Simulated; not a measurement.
# SiFe2V, PBEsol: a self-consistent calculation at fixed positions

Program: an electronic-structure code (development build), plane waves with its own PAW datasets. The cell is strained, with displaced atoms. It was generated, and needn't be a real material.

## Input

Lengths are in Å, energies in eV and positions fractional. Keys for the starting density, mixing and convergence are left out.

```yaml
crystal:
  lattice:
    - [0.005075, 2.837204, 2.808959]
    - [2.895575, -0.036593, 2.850627]
    - [2.867693, 2.85099, -0.008711]
  atoms:
    - { symbol: Si, position: [0.506674, 0.506503, 0.491823] }
    - { symbol: Fe, position: [0.262644, 0.244208, 0.253045] }
    - { symbol: Fe, position: [0.760503, 0.752269, 0.746691] }
    - { symbol: V, position: [0.003695, 0.995567, 0.997268] }
kpoints:
  mp_grid: { grid: [6, 5, 6], shift: [0.5, 0.5, 0.5] }
magnetization:
  spin_polarized: false
scf:
  occupations: { method: fermi_dirac }
  lower_state_search: "off"
hamiltonian:
  pseudopotentials: { kind: paw }
  xc: pbesol
basis:
  ecutwfc: 420
```

## Result

- Free energy: -12406.5548 eV per cell, -3101.6387 eV per atom (its zero depends on the PAW datasets)
- Energy extrapolated to zero smearing: -12406.4656 eV per cell
- Valence electrons: 49
- k-points at the start of the run: 90
- Spin: not polarised

Electrons near each atom are the smooth valence density's integral over a sphere (radii in Å: Si 1.40, Fe 1.40, V 1.40). The spheres may overlap, only waves up to 11 Å⁻¹ are summed, and the values aren't ionic charges.

| Atom | Electrons |
|---|---|
| Si 1 | 3.80 |
| Fe 2 | 16.22 |
| Fe 3 | 16.22 |
| V 4 | 12.62 |

Long-wave Fourier components of the smooth valence density, as the integral over the cell of the density times exp(-iG·r), in electrons:

| h k l | d, Å | Re | Im |
|---|---|---|---|
| 0 1 0 | 3.341 | 8.19 | 0.32 |
| 0 0 1 | 3.299 | 7.05 | 0.08 |
| 1 1 1 | 3.285 | 7.55 | 0.24 |
| 1 0 0 | 3.277 | 7.35 | -0.14 |
| 0 1 1 | 2.879 | -13.4 | 0.11 |
| 1 0 1 | 2.862 | -13.3 | 1.58 |
| 1 1 0 | 2.834 | -13.3 | 1.34 |
| 1 -1 0 | 2.038 | 22.7 | -1.72 |
| 0 1 -1 | 2.032 | 22.7 | 0.23 |
| 1 2 1 | 2.031 | 22.7 | -0.56 |
| 1 1 2 | 2.022 | 22.6 | -0.79 |
| 1 0 -1 | 2.008 | 22.4 | -1.46 |
| 2 1 1 | 1.996 | 22.1 | -2.23 |
| 0 2 1 | 1.745 | 4.42 | 0.33 |

This state isn't known to be the ground state. Spin polarisation was switched off, and a magnetic state may lie much lower.
